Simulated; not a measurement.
# Sb2Ag6KZnF3, a composed functional: a self-consistent calculation at fixed positions

Program: an electronic-structure code (development build), plane waves with its own PAW datasets. The cell is a stack of two films. It was generated, and needn't be a real material.

## Input

Lengths are in Å, energies in eV and positions fractional. Keys for the starting density, mixing and convergence are left out.

```yaml
crystal:
  lattice:
    - [3.407926, 0.054721, 0.03067]
    - [-0.08483, -5.675217, 0.050203]
    - [0.1063, -0.112242, 12.242104]
  atoms:
    - { symbol: Sb, position: [0.536193, 0.259484, 0.241799] }
    - { symbol: Sb, position: [0.529632, 0.283965, 0.575947] }
    - { symbol: Ag, position: [0.069327, 0.771999, 0.22762] }
    - { symbol: Ag, position: [0.045859, 0.801422, 0.568358] }
    - { symbol: Ag, position: [0.560498, 0.934618, 0.091184] }
    - { symbol: Ag, position: [0.524174, 0.902753, 0.405511] }
    - { symbol: Ag, position: [0.012296, 0.445836, 0.089926] }
    - { symbol: Ag, position: [0.071922, 0.420303, 0.413884] }
    - { symbol: K, position: [0.076211, 0.411939, 0.738698] }
    - { symbol: Zn, position: [0.563434, 0.951136, 0.742799] }
    - { symbol: F, position: [0.053424, 0.911838, 0.748322] }
    - { symbol: F, position: [0.52756, 0.161732, 0.895161] }
    - { symbol: F, position: [0.520169, 0.659725, 0.887867] }
kpoints:
  mp_grid: { grid: [5, 3, 2], shift: [0.5, 0.5, 0.5] }
magnetization:
  spin_polarized: false
scf:
  occupations: { method: fermi_dirac }
  lower_state_search: "off"
hamiltonian:
  pseudopotentials: { kind: paw }
  xc:
    exchange: { pbe: { weight: 1.0, kappa: 1.005, mu: 0.1135 } }
    correlation: lyp
basis:
  ecutwfc: 420
```

## Result

- Free energy: -64964.8097 eV per cell, -4997.2931 eV per atom (its zero depends on the PAW datasets)
- Energy extrapolated to zero smearing: -64964.7603 eV per cell
- Valence electrons: 186
- k-points at the start of the run: 15
- Spin: not polarised

Electrons near each atom are the smooth valence density's integral over a sphere (radii in Å: Sb 1.40, Ag 1.40, K 1.40, Zn 1.40, F 0.96). The spheres may overlap, only waves up to 11 Å⁻¹ are summed, and the values aren't ionic charges.

| Atom | Electrons |
|---|---|
| Sb 1 | 13.17 |
| Sb 2 | 13.27 |
| Ag 3 | 18.22 |
| Ag 4 | 18.09 |
| Ag 5 | 18.06 |
| Ag 6 | 18.10 |
| Ag 7 | 18.02 |
| Ag 8 | 18.14 |
| K 9 | 8.05 |
| Zn 10 | 12.50 |
| F 11 | 6.88 |
| F 12 | 6.60 |
| F 13 | 6.59 |

Long-wave Fourier components of the smooth valence density, as its integral over the cell times exp(-iG·r), in electrons:

| h k l | d, Å | Re | Im |
|---|---|---|---|
| 0 0 1 | 12.239 | -16.7 | -22.3 |
| 0 0 2 | 6.120 | -3.83 | -18.4 |
| 0 1 0 | 5.672 | 12.1 | 13.0 |
| 0 1 1 | 5.183 | 0.46 | 6.46 |
| 0 1 -1 | 5.111 | -3.30 | -10.6 |
| 0 1 2 | 4.199 | -6.14 | -5.92 |
| 0 1 -2 | 4.122 | -14.3 | -0.88 |
| 0 0 3 | 4.080 | -16.8 | -20.0 |
| 1 0 0 | 3.406 | -3.32 | -4.82 |
| 0 1 3 | 3.341 | -0.05 | -9.92 |
| 1 0 1 | 3.297 | -12.1 | 3.18 |
| 0 1 -3 | 3.284 | 1.36 | -2.23 |
| 1 0 -1 | 3.266 | -6.95 | 15.3 |
| 0 0 4 | 3.060 | -10.2 | -4.48 |

This state isn't known to be the ground state.
